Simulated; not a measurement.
# Cl4Os, PBE: a self-consistent calculation at fixed positions

Program: an electronic-structure code (development build), plane waves with its own PAW datasets. The cell matches entry 4343760 of the Crystallography Open Database, at 1.018 times its volume per atom.

## Input

Lengths are in Å, energies in eV and positions fractional. Keys for the starting density, mixing and convergence are left out.

```yaml
crystal:
  lattice:
    - [3.988229, 4.187917, 0.0]
    - [3.988229, -4.187917, 0.0]
    - [0.0, 0.0, -3.581308]
  atoms:
    - { symbol: Cl, position: [0.1894, 0.8106, 0.5] }
    - { symbol: Cl, position: [0.8106, 0.1894, 0.5] }
    - { symbol: Os, position: [0.0, 0.0, 0.0] }
    - { symbol: Cl, position: [0.2852, 0.2852, 0.0] }
    - { symbol: Cl, position: [0.7148, 0.7148, 0.0] }
kpoints:
  mp_grid: { grid: [3, 3, 5], shift: [0.5, 0.5, 0.5] }
magnetization:
  spin_polarized: false
scf:
  occupations: { method: fermi_dirac }
  lower_state_search: "off"
hamiltonian:
  pseudopotentials: { kind: paw }
  xc: pbe
basis:
  ecutwfc: 420
```

## Result

- Free energy: -15704.3064 eV per cell, -3140.8613 eV per atom (its zero depends on the PAW datasets)
- Energy extrapolated to zero smearing: -15704.2023 eV per cell
- Valence electrons: 44
- k-points at the start of the run: 12
- Spin: not polarised

Electrons near each atom are the smooth valence density's integral over a sphere (radii in Å: Cl 1.28, Os 1.40). The spheres may overlap, only waves up to 11 Å⁻¹ are summed, and the values aren't ionic charges.

| Atom | Electrons |
|---|---|
| Cl 1 | 6.25 |
| Cl 2 | 6.25 |
| Os 3 | 14.88 |
| Cl 4 | 6.22 |
| Cl 5 | 6.22 |

Long-wave Fourier components of the smooth valence density, as its integral over the cell times exp(-iG·r), in electrons:

| h k l | d, Å | Re | Im |
|---|---|---|---|
| 0 1 0 | 5.776 | 15.1 | 0.00 |
| 1 0 0 | 5.776 | 15.1 | 0.00 |
| 1 -1 0 | 4.188 | 14.3 | 0.00 |
| 1 1 0 | 3.988 | 11.9 | 0.00 |
| 0 0 1 | 3.581 | 10.4 | 0.00 |
| 0 1 1 | 3.044 | 4.97 | 0.00 |
| 0 1 -1 | 3.044 | 4.97 | 0.00 |
| 1 0 1 | 3.044 | 4.97 | 0.00 |
| 1 0 -1 | 3.044 | 4.97 | 0.00 |
| 0 2 0 | 2.888 | -1.95 | 0.00 |
| 2 0 0 | 2.888 | -1.95 | 0.00 |
| 1 -1 1 | 2.722 | 18.3 | 0.00 |
| 1 -1 -1 | 2.722 | 18.3 | 0.00 |
| 1 1 1 | 2.665 | -3.06 | 0.00 |

This state isn't known to be the ground state.
